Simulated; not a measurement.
# Zr2Au, a composed functional: a self-consistent calculation at fixed positions

Program: an electronic-structure code (development build), plane waves with its own PAW datasets. The cell matches entry 1510330 of the Crystallography Open Database, at 1.036 times its volume per atom.

## Input

Lengths are in Å, energies in eV and positions fractional. Keys for the starting density, mixing and convergence are left out.

```yaml
crystal:
  lattice:
    - [0.0, 3.310657, 0.0]
    - [3.310657, 0.0, 0.0]
    - [1.655329, 1.655329, -5.817934]
  atoms:
    - { symbol: Zr, position: [0.34, 0.34, 0.32] }
    - { symbol: Zr, position: [0.66, 0.66, 0.68] }
    - { symbol: Au, position: [0.0, 0.0, 0.0] }
kpoints:
  mp_grid: { grid: [6, 6, 3], shift: [0.0, 0.0, 0.0] }
magnetization:
  spin_polarized: false
scf:
  occupations: { method: fermi_dirac }
  lower_state_search: "off"
hamiltonian:
  pseudopotentials: { kind: paw }
  xc: { exchange: r2scan, correlation: pbesol }
basis:
  ecutwfc: 500
```

## Result

- Free energy: -21582.6233 eV per cell, -7194.2078 eV per atom (its zero depends on the PAW datasets)
- Energy extrapolated to zero smearing: -21582.6009 eV per cell
- Valence electrons: 43
- k-points at the start of the run: 34
- Spin: not polarised

Electrons near each atom are the smooth valence density's integral over a sphere (radii in Å: Zr 1.40, Au 1.40). The spheres may overlap, only waves up to 11 Å⁻¹ are summed, and the values aren't ionic charges.

| Atom | Electrons |
|---|---|
| Zr 1 | 9.96 |
| Zr 2 | 9.96 |
| Au 3 | 18.00 |

Long-wave Fourier components of the smooth valence density, as its integral over the cell times exp(-iG·r), in electrons:

| h k l | d, Å | Re | Im |
|---|---|---|---|
| 0 0 1 | 5.818 | 8.23 | 0.00 |
| 0 1 0 | 3.184 | 5.67 | 0.00 |
| 0 1 1 | 3.184 | 5.67 | 0.00 |
| 1 0 0 | 3.184 | 5.67 | 0.00 |
| 1 0 1 | 3.184 | 5.67 | 0.00 |
| 0 0 2 | 2.909 | 4.37 | 0.00 |
| 0 1 2 | 2.518 | 19.0 | 0.00 |
| 0 1 -1 | 2.518 | 19.0 | 0.00 |
| 1 0 2 | 2.518 | 19.0 | 0.00 |
| 1 0 -1 | 2.518 | 19.0 | 0.00 |
| 1 1 1 | 2.341 | 17.2 | 0.00 |
| 1 -1 0 | 2.341 | 17.2 | 0.00 |
| 1 1 0 | 2.172 | 4.96 | 0.00 |
| 1 1 2 | 2.172 | 4.97 | 0.00 |

This state isn't known to be the ground state.
